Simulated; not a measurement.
# Ni4As4Ba2, a composed functional: a self-consistent calculation at fixed positions

Program: an electronic-structure code (development build), plane waves with its own PAW datasets. The cell is a known structure type with other elements put in, then strained and with its atoms displaced. It was generated, and needn't be a real material.

## Input

Lengths are in Å, energies in eV and positions fractional. Keys for the starting density, mixing and convergence are left out.

```yaml
crystal:
  lattice:
    - [3.471726, 2.840723, -0.003253]
    - [3.40362, -2.757977, 0.011455]
    - [-0.014297, 0.031147, -11.785494]
  atoms:
    - { symbol: Ni, position: [0.194954, 0.236573, 0.998433] }
    - { symbol: Ni, position: [0.801475, 0.805465, 0.503715] }
    - { symbol: Ni, position: [0.783628, 0.792234, 0.988067] }
    - { symbol: Ni, position: [0.204359, 0.191096, 0.484719] }
    - { symbol: As, position: [0.309261, 0.695705, 0.427415] }
    - { symbol: As, position: [0.656459, 0.293126, 0.942575] }
    - { symbol: As, position: [0.681634, 0.296395, 0.577603] }
    - { symbol: As, position: [0.323593, 0.689909, 0.079362] }
    - { symbol: Ba, position: [0.198921, 0.800525, 0.750528] }
    - { symbol: Ba, position: [0.798405, 0.17226, 0.244074] }
kpoints:
  mp_grid: { grid: [4, 4, 2], shift: [0.5, 0.0, 0.5] }
magnetization:
  spin_polarized: false
scf:
  occupations: { method: fermi_dirac }
  lower_state_search: "off"
hamiltonian:
  pseudopotentials: { kind: paw }
  xc:
    exchange: { pbe: { weight: 1.0, kappa: 0.455, mu: 0.2458 } }
    correlation: lyp
basis:
  ecutwfc: 420
```

## Result

- Free energy: -54718.5180 eV per cell, -5471.8518 eV per atom (its zero depends on the PAW datasets)
- Energy extrapolated to zero smearing: -54718.4045 eV per cell
- Valence electrons: 152
- k-points at the start of the run: 16
- Spin: not polarised

Electrons near each atom are the smooth valence density's integral over a sphere (radii in Å: Ni 1.38, As 1.40, Ba 1.40). The spheres may overlap, only waves up to 11 Å⁻¹ are summed, and the values aren't ionic charges.

| Atom | Electrons |
|---|---|
| Ni 1 | 17.80 |
| Ni 2 | 17.72 |
| Ni 3 | 17.77 |
| Ni 4 | 17.74 |
| As 5 | 14.26 |
| As 6 | 14.41 |
| As 7 | 14.17 |
| As 8 | 14.17 |
| Ba 9 | 7.33 |
| Ba 10 | 7.32 |

Long-wave Fourier components of the smooth valence density, as its integral over the cell times exp(-iG·r), in electrons:

| h k l | d, Å | Re | Im |
|---|---|---|---|
| 0 0 1 | 11.785 | 0.88 | -1.19 |
| 0 0 2 | 5.893 | 84.6 | 1.84 |
| 1 0 0 | 4.393 | -0.30 | -0.60 |
| 0 1 0 | 4.290 | 5.46 | -0.59 |
| 1 0 1 | 4.120 | -14.6 | 0.97 |
| 1 0 -1 | 4.113 | 7.96 | 1.25 |
| 0 1 -1 | 4.038 | -12.9 | -2.04 |
| 0 1 1 | 4.024 | 1.72 | -1.65 |
| 0 0 3 | 3.928 | 2.41 | -0.58 |
| 1 0 2 | 3.526 | 5.67 | 3.08 |
| 1 0 -2 | 3.518 | -2.11 | -0.41 |
| 0 1 -2 | 3.478 | 3.64 | -4.93 |
| 0 1 2 | 3.459 | 3.27 | -0.16 |
| 1 1 0 | 3.437 | 2.75 | 5.26 |

This state isn't known to be the ground state.
